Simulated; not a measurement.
# KF4, B3LYP: a self-consistent calculation at fixed positions

Program: an electronic-structure code (development build), plane waves with its own PAW datasets. The system is an isolated atom, molecule or cluster in a periodic box.

## Input

Lengths are in Å, energies in eV and positions fractional. Keys for the starting density, mixing and convergence are left out.

```yaml
crystal:
  lattice:
    - [13.170568, 0.0, 0.0]
    - [0.0, 11.808131, 0.0]
    - [0.0, 0.0, 12.73433]
  atoms:
    - { symbol: K, position: [0.502932062, 0.493575145, 0.501625319] }
    - { symbol: F, position: [0.516857351, 0.376275729, 0.651091734] }
    - { symbol: F, position: [0.662648321, 0.582723852, 0.546728546] }
    - { symbol: F, position: [0.475178843, 0.623724271, 0.348908266] }
    - { symbol: F, position: [0.337351679, 0.411263442, 0.460600613] }
kpoints:
  mp_grid: { grid: [1, 1, 1], shift: [0, 0, 0] }
magnetization:
  spin_polarized: true
scf:
  occupations: { method: fermi_dirac }
hamiltonian:
  pseudopotentials: { kind: paw }
  xc: b3lyp
basis:
  ecutwfc: 420
```

## Result

- Free energy: -4778.2529 eV per cell, -955.6506 eV per atom (its zero depends on the PAW datasets)
- Valence electrons: 37
- k-points at the start of the run: 1
- Spin: collinear
- Total spin moment of the cell: about 3.0 μB

Electrons near each atom are the smooth valence density's integral over a sphere (radii in Å: K 1.40, F 0.96). The spheres may overlap, only waves up to 11 Å⁻¹ are summed, and the values aren't ionic charges. The spin moments are the program's own, from other spheres that don't overlap.

| Atom | Electrons | Spin moment, μB |
|---|---|---|
| K 1 | 7.90 | 0.00 |
| F 2 | 6.40 | 0.70 |
| F 3 | 6.38 | 0.73 |
| F 4 | 6.37 | 0.76 |
| F 5 | 6.38 | 0.73 |

Long-wave Fourier components of the smooth valence density, as its integral over the cell times exp(-iG·r), in electrons:

| h k l | d, Å | Re | Im |
|---|---|---|---|
| 1 0 0 | 13.171 | -29.4 | -0.20 |
| 0 0 1 | 12.734 | -29.8 | 0.43 |
| 0 1 0 | 11.808 | -30.1 | -0.57 |
| 1 0 1 | 9.155 | 18.2 | -0.18 |
| 1 0 -1 | 9.155 | 27.5 | 0.43 |
| 1 1 0 | 8.792 | 19.0 | 0.47 |
| 1 -1 0 | 8.792 | 28.5 | -0.50 |
| 0 1 1 | 8.659 | 30.9 | 0.19 |
| 0 1 -1 | 8.659 | 19.0 | 0.98 |
| 1 1 1 | 7.235 | -17.1 | -0.42 |
| 1 1 -1 | 7.235 | -11.0 | -0.42 |
| 1 -1 1 | 7.235 | -13.6 | 1.07 |
| 1 -1 -1 | 7.235 | -34.4 | -0.03 |
| 2 0 0 | 6.585 | 14.3 | 0.37 |

This state isn't known to be the ground state.
